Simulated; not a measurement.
# Sr2Se6P5, PBE: a self-consistent calculation at fixed positions

Program: an electronic-structure code (development build), plane waves with its own PAW datasets. The cell is a known structure type with other elements put in, then strained and with its atoms displaced. It was generated, and needn't be a real material.

## Input

Lengths are in Å, energies in eV and positions fractional. Keys for the starting density, mixing and convergence are left out.

```yaml
crystal:
  lattice:
    - [0.001144, 4.390935, -0.000516]
    - [4.38567, 0.001144, 0.000464]
    - [2.192017, 2.197586, -13.119195]
  atoms:
    - { symbol: Sr, position: [0.345623, 0.350407, 0.291404] }
    - { symbol: Sr, position: [0.624542, 0.65281, 0.703875] }
    - { symbol: Se, position: [0.024475, 0.53377, 0.893272] }
    - { symbol: Se, position: [0.566333, 0.037627, 0.8913] }
    - { symbol: Se, position: [0.964925, 0.445481, 0.101074] }
    - { symbol: Se, position: [0.446715, 0.944209, 0.100608] }
    - { symbol: Se, position: [0.755508, 0.26142, 0.498027] }
    - { symbol: Se, position: [0.267231, 0.791119, 0.502128] }
    - { symbol: P, position: [0.469155, 0.535558, 0.013051] }
    - { symbol: P, position: [0.110932, 0.10691, 0.797571] }
    - { symbol: P, position: [0.85948, 0.89749, 0.217673] }
    - { symbol: P, position: [0.172618, 0.212996, 0.602401] }
    - { symbol: P, position: [0.78324, 0.817447, 0.397669] }
kpoints:
  mp_grid: { grid: [4, 4, 2], shift: [0.0, 0.5, 0.0] }
magnetization:
  spin_polarized: false
scf:
  occupations: { method: fermi_dirac }
  lower_state_search: "off"
hamiltonian:
  pseudopotentials: { kind: paw }
  xc: pbe
total_charge: 2
basis:
  ecutwfc: 420
```

## Result

- Free energy: -43700.9395 eV per cell, -3361.6107 eV per atom (its zero depends on the PAW datasets)
- Energy extrapolated to zero smearing: -43700.8153 eV per cell
- Valence electrons: 139
- k-points at the start of the run: 16
- Spin: not polarised

Electrons near each atom are the smooth valence density's integral over a sphere (radii in Å: Sr 1.40, Se 1.40, P 1.39). The spheres may overlap, only waves up to 11 Å⁻¹ are summed, and the values aren't ionic charges.

| Atom | Electrons |
|---|---|
| Sr 1 | 7.99 |
| Sr 2 | 7.99 |
| Se 3 | 14.97 |
| Se 4 | 14.99 |
| Se 5 | 15.04 |
| Se 6 | 15.06 |
| Se 7 | 14.99 |
| Se 8 | 15.00 |
| P 9 | 4.60 |
| P 10 | 4.42 |
| P 11 | 4.37 |
| P 12 | 4.34 |
| P 13 | 4.43 |

Long-wave Fourier components of the smooth valence density, as its integral over the cell times exp(-iG·r), in electrons:

| h k l | d, Å | Re | Im |
|---|---|---|---|
| 0 0 1 | 13.119 | 12.6 | 0.51 |
| 0 0 2 | 6.560 | 29.3 | 0.24 |
| 0 0 3 | 4.373 | -35.6 | -0.92 |
| 1 0 1 | 4.331 | -3.79 | 0.77 |
| 1 0 0 | 4.330 | -4.51 | 1.28 |
| 0 1 0 | 4.326 | -1.45 | -0.10 |
| 0 1 1 | 4.325 | -6.95 | 0.78 |
| 1 0 2 | 3.925 | -2.61 | 1.41 |
| 1 0 -1 | 3.924 | 5.69 | 0.27 |
| 0 1 -1 | 3.921 | -0.33 | 0.55 |
| 0 1 2 | 3.920 | 5.12 | 1.42 |
| 1 0 3 | 3.368 | -3.89 | 0.45 |
| 1 0 -2 | 3.367 | 4.06 | -1.07 |
| 0 1 -2 | 3.365 | -0.37 | -0.99 |

This state isn't known to be the ground state.
